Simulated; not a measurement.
# Re2B2, a composed functional: a self-consistent calculation at fixed positions

Program: an electronic-structure code (development build), plane waves with its own PAW datasets. The cell is a known structure type with other elements put in, at an estimated volume. It was generated, and needn't be a real material.

## Input

Lengths are in Å, energies in eV and positions fractional. Keys for the starting density, mixing and convergence are left out.

```yaml
crystal:
  lattice:
    - [3.16835, 0.0, 0.0]
    - [1.584175, -4.005661, 0.0]
    - [0.0, 0.0, -3.212761]
  atoms:
    - { symbol: Re, position: [0.146, 0.708, 0.75] }
    - { symbol: Re, position: [0.854, 0.292, 0.25] }
    - { symbol: B, position: [0.44, 0.12, 0.75] }
    - { symbol: B, position: [0.56, 0.88, 0.25] }
kpoints:
  mp_grid: { grid: [6, 5, 6], shift: [0.0, 0.0, 0.5] }
magnetization:
  spin_polarized: false
scf:
  occupations: { method: cold, width: 0.0698 }
  lower_state_search: "off"
hamiltonian:
  pseudopotentials: { kind: paw }
  xc: { exchange: { rpw86: 0.6, rpbe: 0.4 }, correlation: pbesol }
basis:
  ecutwfc: 420
```

## Result

- Free energy: -22181.8827 eV per cell, -5545.4707 eV per atom (its zero depends on the PAW datasets)
- Energy extrapolated to zero smearing: -22181.8820 eV per cell
- Valence electrons: 36
- k-points at the start of the run: 48
- Spin: not polarised

Electrons near each atom are the smooth valence density's integral over a sphere (radii in Å: Re 1.40, B 1.15). The spheres may overlap, only waves up to 11 Å⁻¹ are summed, and the values aren't ionic charges.

| Atom | Electrons |
|---|---|
| Re 1 | 14.03 |
| Re 2 | 14.03 |
| B 3 | 3.37 |
| B 4 | 3.37 |

Long-wave Fourier components of the smooth valence density, as its integral over the cell times exp(-iG·r), in electrons:

| h k l | d, Å | Re | Im |
|---|---|---|---|
| 0 1 0 | 4.006 | -2.67 | 0.00 |
| 1 0 0 | 2.946 | 7.31 | 0.00 |
| 1 1 0 | 2.946 | 7.31 | 0.00 |
| 0 1 1 | 2.506 | -11.3 | 0.00 |
| 0 1 -1 | 2.506 | 11.3 | 0.00 |
| 1 0 1 | 2.171 | 8.89 | 0.00 |
| 1 0 -1 | 2.171 | -8.89 | 0.00 |
| 1 1 1 | 2.171 | -8.88 | 0.00 |
| 1 1 -1 | 2.171 | 8.88 | 0.00 |
| 1 2 0 | 2.042 | -9.15 | 0.00 |
| 1 -1 0 | 2.042 | -9.15 | 0.00 |
| 0 2 0 | 2.003 | -7.70 | 0.00 |
| 1 2 1 | 1.723 | -2.91 | 0.00 |
| 1 2 -1 | 1.723 | 2.91 | 0.00 |

This state isn't known to be the ground state.
